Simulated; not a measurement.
# Mo2As4, r2SCAN with spin-orbit coupling: a self-consistent calculation at fixed positions

Program: an electronic-structure code (development build), plane waves with its own PAW datasets. The cell matches entry 1528382 of the Crystallography Open Database, at 0.986 times its volume per atom.

## Input

Lengths are in Å, energies in eV and positions fractional. Keys for the starting density, mixing and convergence are left out.

```yaml
crystal:
  lattice:
    - [0.0, 3.284989, 0.0]
    - [4.512878, -1.642494, 0.0]
    - [-0.747156, 1.642494, -6.696729]
  atoms:
    - { symbol: Mo, position: [0.8452, 0.3922, 0.7018] }
    - { symbol: Mo, position: [0.1548, 0.6078, 0.2982] }
    - { symbol: As, position: [0.1665, 0.2568, 0.9688] }
    - { symbol: As, position: [0.8785, 0.7432, 0.0312] }
    - { symbol: As, position: [0.5933, 0.8021, 0.6067] }
    - { symbol: As, position: [0.3979, 0.1979, 0.3933] }
kpoints:
  mp_grid: { grid: [6, 4, 3], shift: [0.0, 0.5, 0.5] }
magnetization:
  noncollinear: true
  spin_orbit: true
scf:
  occupations: { method: fermi_dirac }
hamiltonian:
  pseudopotentials: { kind: paw_fr }
  xc: r2scan
basis:
  ecutwfc: 500
```

## Result

- Free energy: -29371.6065 eV per cell, -4895.2678 eV per atom (its zero depends on the PAW datasets)
- Energy extrapolated to zero smearing: -29371.5727 eV per cell
- Valence electrons: 88
- k-points at the start of the run: 36
- Spin: spinor wavefunctions, with every site's spin moment under 0.01 μB

Electrons near each atom are the smooth valence density's integral over a sphere (radii in Å: Mo 1.40, As 1.40). The spheres may overlap, only waves up to 11 Å⁻¹ are summed, and the values aren't ionic charges.

| Atom | Electrons |
|---|---|
| Mo 1 | 12.86 |
| Mo 2 | 12.86 |
| As 3 | 14.39 |
| As 4 | 14.39 |
| As 5 | 14.29 |
| As 6 | 14.29 |

Long-wave Fourier components of the smooth valence density, as the integral over the cell of the density times exp(-iG·r), in electrons:

| h k l | d, Å | Re | Im |
|---|---|---|---|
| 0 0 1 | 6.697 | -1.94 | 0.00 |
| 0 1 0 | 4.485 | -9.57 | 0.00 |
| 0 1 -1 | 3.934 | -4.80 | 0.00 |
| 0 1 1 | 3.549 | -0.31 | 0.00 |
| 0 0 2 | 3.348 | 10.5 | 0.00 |
| 1 0 0 | 3.031 | 4.67 | -2.21 |
| 1 -1 1 | 3.031 | 4.67 | -2.21 |
| 1 0 1 | 2.981 | 5.98 | -1.98 |
| 1 -1 0 | 2.981 | 5.98 | -1.98 |
| 0 1 -2 | 2.838 | -10.1 | 0.00 |
| 1 0 -1 | 2.584 | 34.2 | -0.64 |
| 1 -1 2 | 2.584 | 34.2 | -0.64 |
| 0 1 2 | 2.551 | 27.6 | 0.00 |
| 1 0 2 | 2.494 | 21.7 | -1.98 |

This state isn't known to be the ground state.
